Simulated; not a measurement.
# Hg3Sc, a composed functional: a self-consistent calculation at fixed positions

Program: an electronic-structure code (development build), plane waves with its own PAW datasets. The cell is a known structure type with other elements put in, then strained and with its atoms displaced. It was generated, and needn't be a real material.

## Input

Lengths are in Å, energies in eV and positions fractional. Keys for the starting density, mixing and convergence are left out.

```yaml
crystal:
  lattice:
    - [4.588843, 0.089828, -0.151659]
    - [0.089828, 4.456309, -0.048435]
    - [-0.151659, -0.048435, 4.400136]
  atoms:
    - { symbol: Hg, position: [0.97058, 0.540904, 0.517694] }
    - { symbol: Hg, position: [0.510405, 0.026265, 0.40336] }
    - { symbol: Hg, position: [0.537444, 0.51606, 0.978555] }
    - { symbol: Sc, position: [0.979103, 0.005307, 0.983027] }
kpoints:
  mp_grid: { grid: [4, 4, 4], shift: [0.0, 0.5, 0.5] }
magnetization:
  spin_polarized: false
scf:
  occupations: { method: fermi_dirac, width: 0.0904 }
  lower_state_search: "off"
hamiltonian:
  pseudopotentials: { kind: paw }
  xc: { exchange: r2scan, correlation: pbe }
basis:
  ecutwfc: 500
```

## Result

- Free energy: -43619.2545 eV per cell, -10904.8136 eV per atom (its zero depends on the PAW datasets)
- Energy extrapolated to zero smearing: -43619.2138 eV per cell
- Valence electrons: 71
- k-points at the start of the run: 32
- Spin: not polarised

Electrons near each atom are the smooth valence density's integral over a sphere (radii in Å: Hg 1.40, Sc 1.40). The spheres may overlap, only waves up to 11 Å⁻¹ are summed, and the values aren't ionic charges.

| Atom | Electrons |
|---|---|
| Hg 1 | 18.66 |
| Hg 2 | 18.66 |
| Hg 3 | 18.66 |
| Sc 4 | 9.36 |

Long-wave Fourier components of the smooth valence density, as its integral over the cell times exp(-iG·r), in electrons:

| h k l | d, Å | Re | Im |
|---|---|---|---|
| 1 0 0 | 4.578 | -7.72 | 8.85 |
| 0 1 0 | 4.453 | -7.41 | 2.78 |
| 0 0 1 | 4.392 | -5.03 | -4.30 |
| 1 0 -1 | 3.281 | -8.17 | -7.23 |
| 1 1 0 | 3.256 | -7.09 | 0.30 |
| 0 1 -1 | 3.159 | -2.70 | 9.38 |
| 1 -1 0 | 3.132 | -5.44 | -7.52 |
| 0 1 1 | 3.096 | -6.12 | -10.1 |
| 1 0 1 | 3.069 | -8.38 | 8.46 |
| 1 1 -1 | 2.697 | 34.7 | -13.2 |
| 1 -1 -1 | 2.589 | 34.6 | -2.16 |
| 1 1 1 | 2.541 | 36.0 | 0.91 |
| 1 -1 1 | 2.513 | 33.5 | 11.7 |
| 2 0 0 | 2.289 | 31.1 | -0.82 |

This state isn't known to be the ground state.
